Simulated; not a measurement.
# Ba2Ge2Cl2, PBE: a self-consistent calculation at fixed positions

Program: an electronic-structure code (development build), plane waves with its own PAW datasets. The cell is a known structure type with other elements put in, at an estimated volume. It was generated, and needn't be a real material.

## Input

Lengths are in Å, energies in eV and positions fractional. Keys for the starting density, mixing and convergence are left out.

```yaml
crystal:
  lattice:
    - [4.784068, 0.0, 0.0]
    - [-2.392034, 4.143129, 0.0]
    - [0.0, 0.0, 9.568135]
  atoms:
    - { symbol: Ba, position: [0.0, 0.0, 0.0] }
    - { symbol: Ba, position: [0.0, 0.0, 0.5] }
    - { symbol: Ge, position: [0.3333, 0.6667, 0.75] }
    - { symbol: Ge, position: [0.6666, 0.3333, 0.25] }
    - { symbol: Cl, position: [0.3333, 0.6667, 0.25] }
    - { symbol: Cl, position: [0.6666, 0.3333, 0.75] }
kpoints:
  mp_grid: { grid: [4, 4, 2], shift: [0.0, 0.0, 0.0] }
magnetization:
  spin_polarized: false
scf:
  occupations: { method: fermi_dirac, width: 0.0204 }
  lower_state_search: "off"
hamiltonian:
  pseudopotentials: { kind: paw }
  xc: pbe
basis:
  ecutwfc: 420
```

## Result

- Free energy: -22651.5946 eV per cell, -3775.2658 eV per atom (its zero depends on the PAW datasets)
- Energy extrapolated to zero smearing: -22651.5900 eV per cell
- Valence electrons: 62
- k-points at the start of the run: 14
- Spin: not polarised

Electrons near each atom are the smooth valence density's integral over a sphere (radii in Å: Ba 1.40, Ge 1.40, Cl 1.28). The spheres may overlap, only waves up to 11 Å⁻¹ are summed, and the values aren't ionic charges.

| Atom | Electrons |
|---|---|
| Ba 1 | 7.34 |
| Ba 2 | 7.34 |
| Ge 3 | 12.65 |
| Ge 4 | 12.65 |
| Cl 5 | 6.15 |
| Cl 6 | 6.15 |

Long-wave Fourier components of the smooth valence density, as its integral over the cell times exp(-iG·r), in electrons:

| h k l | d, Å | Re | Im |
|---|---|---|---|
| 0 0 2 | 4.784 | -21.9 | 0.00 |
| 0 1 0 | 4.143 | -5.56 | 0.00 |
| 1 0 0 | 4.143 | -5.56 | -0.01 |
| 1 -1 0 | 4.143 | -5.56 | -0.01 |
| 0 1 1 | 3.802 | -11.1 | 0.00 |
| 0 1 -1 | 3.802 | 11.1 | 0.00 |
| 1 0 1 | 3.802 | 11.0 | 0.00 |
| 1 0 -1 | 3.802 | -11.0 | 0.00 |
| 1 -1 1 | 3.802 | -11.0 | 0.00 |
| 1 -1 -1 | 3.802 | 11.0 | 0.00 |
| 0 1 2 | 3.132 | 20.8 | 0.00 |
| 0 1 -2 | 3.132 | 20.8 | 0.00 |
| 1 0 2 | 3.132 | 20.9 | 0.00 |
| 1 0 -2 | 3.132 | 20.9 | 0.00 |

This state isn't known to be the ground state.
